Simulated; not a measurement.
# Zn4Ce2, PBE: a self-consistent calculation at fixed positions

Program: an electronic-structure code (development build), plane waves with its own PAW datasets. The cell is a known structure type with other elements put in, then strained and with its atoms displaced. It was generated, and needn't be a real material.

## Input

Lengths are in Å, energies in eV and positions fractional. Keys for the starting density, mixing and convergence are left out.

```yaml
crystal:
  lattice:
    - [0.046027, 3.836651, 3.856748]
    - [3.926865, -0.021821, 3.924595]
    - [3.952041, 3.929674, -0.046996]
  atoms:
    - { symbol: Zn, position: [0.636153, 0.613678, 0.62599] }
    - { symbol: Zn, position: [0.161233, 0.629957, 0.603718] }
    - { symbol: Zn, position: [0.56628, 0.657703, 0.128881] }
    - { symbol: Zn, position: [0.634268, 0.155393, 0.620279] }
    - { symbol: Ce, position: [0.975561, 0.013631, 0.008686] }
    - { symbol: Ce, position: [0.270213, 0.249222, 0.223716] }
kpoints:
  mp_grid: { grid: [4, 4, 4], shift: [0.5, 0.0, 0.0] }
magnetization:
  spin_polarized: false
scf:
  occupations: { method: fermi_dirac }
  lower_state_search: "off"
hamiltonian:
  pseudopotentials: { kind: paw }
  xc: pbe
basis:
  ecutwfc: 420
```

## Result

- Free energy: -26428.7878 eV per cell, -4404.7980 eV per atom (its zero depends on the PAW datasets)
- Energy extrapolated to zero smearing: -26428.5789 eV per cell
- Valence electrons: 72
- k-points at the start of the run: 32
- Spin: not polarised

Electrons near each atom are the smooth valence density's integral over a sphere (radii in Å: Zn 1.40, Ce 1.40). The spheres may overlap, only waves up to 11 Å⁻¹ are summed, and the values aren't ionic charges.

| Atom | Electrons |
|---|---|
| Zn 1 | 11.35 |
| Zn 2 | 11.37 |
| Zn 3 | 11.36 |
| Zn 4 | 11.35 |
| Ce 5 | 9.43 |
| Ce 6 | 9.45 |

Long-wave Fourier components of the smooth valence density, as the integral over the cell of the density times exp(-iG·r), in electrons:

| h k l | d, Å | Re | Im |
|---|---|---|---|
| 0 0 1 | 4.576 | -6.61 | 4.96 |
| 0 1 0 | 4.537 | -6.79 | 5.79 |
| 1 1 1 | 4.503 | -8.14 | -4.88 |
| 1 0 0 | 4.433 | -10.7 | 4.38 |
| 0 1 1 | 3.916 | 5.38 | -2.42 |
| 1 1 0 | 3.913 | 6.45 | 0.81 |
| 1 0 1 | 3.892 | -3.43 | -0.15 |
| 0 1 -1 | 2.801 | 8.07 | 1.79 |
| 1 1 2 | 2.786 | 7.66 | -1.65 |
| 1 2 1 | 2.776 | 8.35 | 0.81 |
| 1 0 -1 | 2.760 | 8.50 | -1.79 |
| 1 -1 0 | 2.736 | 6.24 | 4.12 |
| 2 1 1 | 2.720 | 6.56 | 5.36 |
| 1 0 2 | 2.380 | 11.2 | 13.9 |

This state isn't known to be the ground state. Spin polarisation was switched off, and a magnetic state may lie much lower.
